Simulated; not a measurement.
# Te4Cl4Sb6, PBE: a self-consistent calculation at fixed positions

Program: an electronic-structure code (development build), plane waves with its own PAW datasets. The cell is a known structure type with other elements put in, at an estimated volume. It was generated, and needn't be a real material.

## Input

Lengths are in Å, energies in eV and positions fractional. Keys for the starting density, mixing and convergence are left out.

```yaml
crystal:
  lattice:
    - [-4.637975, 4.637975, 4.637975]
    - [4.637975, -4.637975, 4.637975]
    - [4.637975, 4.637975, -4.637975]
  atoms:
    - { symbol: Te, position: [0.548, 0.548, 0.548] }
    - { symbol: Te, position: [0.5, 0.0, 0.952] }
    - { symbol: Te, position: [0.952, 0.5, 0.0] }
    - { symbol: Te, position: [0.0, 0.952, 0.5] }
    - { symbol: Cl, position: [0.028, 0.028, 0.028] }
    - { symbol: Cl, position: [0.5, 0.0, 0.472] }
    - { symbol: Cl, position: [0.472, 0.5, 0.0] }
    - { symbol: Cl, position: [0.0, 0.472, 0.5] }
    - { symbol: Sb, position: [0.25, 0.555, 0.305] }
    - { symbol: Sb, position: [0.75, 0.945, 0.195] }
    - { symbol: Sb, position: [0.305, 0.25, 0.555] }
    - { symbol: Sb, position: [0.195, 0.75, 0.945] }
    - { symbol: Sb, position: [0.555, 0.305, 0.25] }
    - { symbol: Sb, position: [0.945, 0.195, 0.75] }
kpoints:
  mp_grid: { grid: [3, 3, 3], shift: [0.5, 0.5, 0.5] }
magnetization:
  spin_polarized: false
scf:
  occupations: { method: fermi_dirac }
  lower_state_search: "off"
hamiltonian:
  pseudopotentials: { kind: paw }
  xc: pbe
basis:
  ecutwfc: 420
```

## Result

- Free energy: -71134.3988 eV per cell, -5081.0285 eV per atom (its zero depends on the PAW datasets)
- Energy extrapolated to zero smearing: -71134.1901 eV per cell
- Valence electrons: 182
- k-points at the start of the run: 4
- Spin: not polarised

Electrons near each atom are the smooth valence density's integral over a sphere (radii in Å: Te 1.40, Cl 1.28, Sb 1.40). The spheres may overlap, only waves up to 11 Å⁻¹ are summed, and the values aren't ionic charges.

| Atom | Electrons |
|---|---|
| Te 1 | 14.40 |
| Te 2 | 14.40 |
| Te 3 | 14.40 |
| Te 4 | 14.40 |
| Cl 5 | 6.12 |
| Cl 6 | 6.12 |
| Cl 7 | 6.12 |
| Cl 8 | 6.12 |
| Sb 9 | 13.14 |
| Sb 10 | 13.14 |
| Sb 11 | 13.14 |
| Sb 12 | 13.14 |
| Sb 13 | 13.14 |
| Sb 14 | 13.14 |

Long-wave Fourier components of the smooth valence density, as its integral over the cell times exp(-iG·r), in electrons:

| h k l | d, Å | Re | Im |
|---|---|---|---|
| 0 0 1 | 6.559 | 0.00 | -9.53 |
| 0 1 0 | 6.559 | 0.00 | -9.53 |
| 0 1 -1 | 6.559 | 0.00 | 9.53 |
| 1 0 0 | 6.559 | 0.00 | -9.53 |
| 1 0 -1 | 6.559 | 0.00 | -9.53 |
| 1 -1 0 | 6.559 | 0.00 | 9.53 |
| 1 1 -1 | 4.638 | -44.6 | 0.00 |
| 1 -1 1 | 4.638 | -44.6 | 0.00 |
| 1 -1 -1 | 4.638 | -44.6 | 0.00 |
| 0 1 1 | 3.787 | 11.0 | 18.8 |
| 0 1 -2 | 3.787 | 11.0 | 18.8 |
| 1 0 1 | 3.787 | 11.0 | 18.8 |
| 1 0 -2 | 3.787 | -11.0 | -18.8 |
| 1 -2 0 | 3.787 | 11.0 | 18.8 |

This state isn't known to be the ground state.
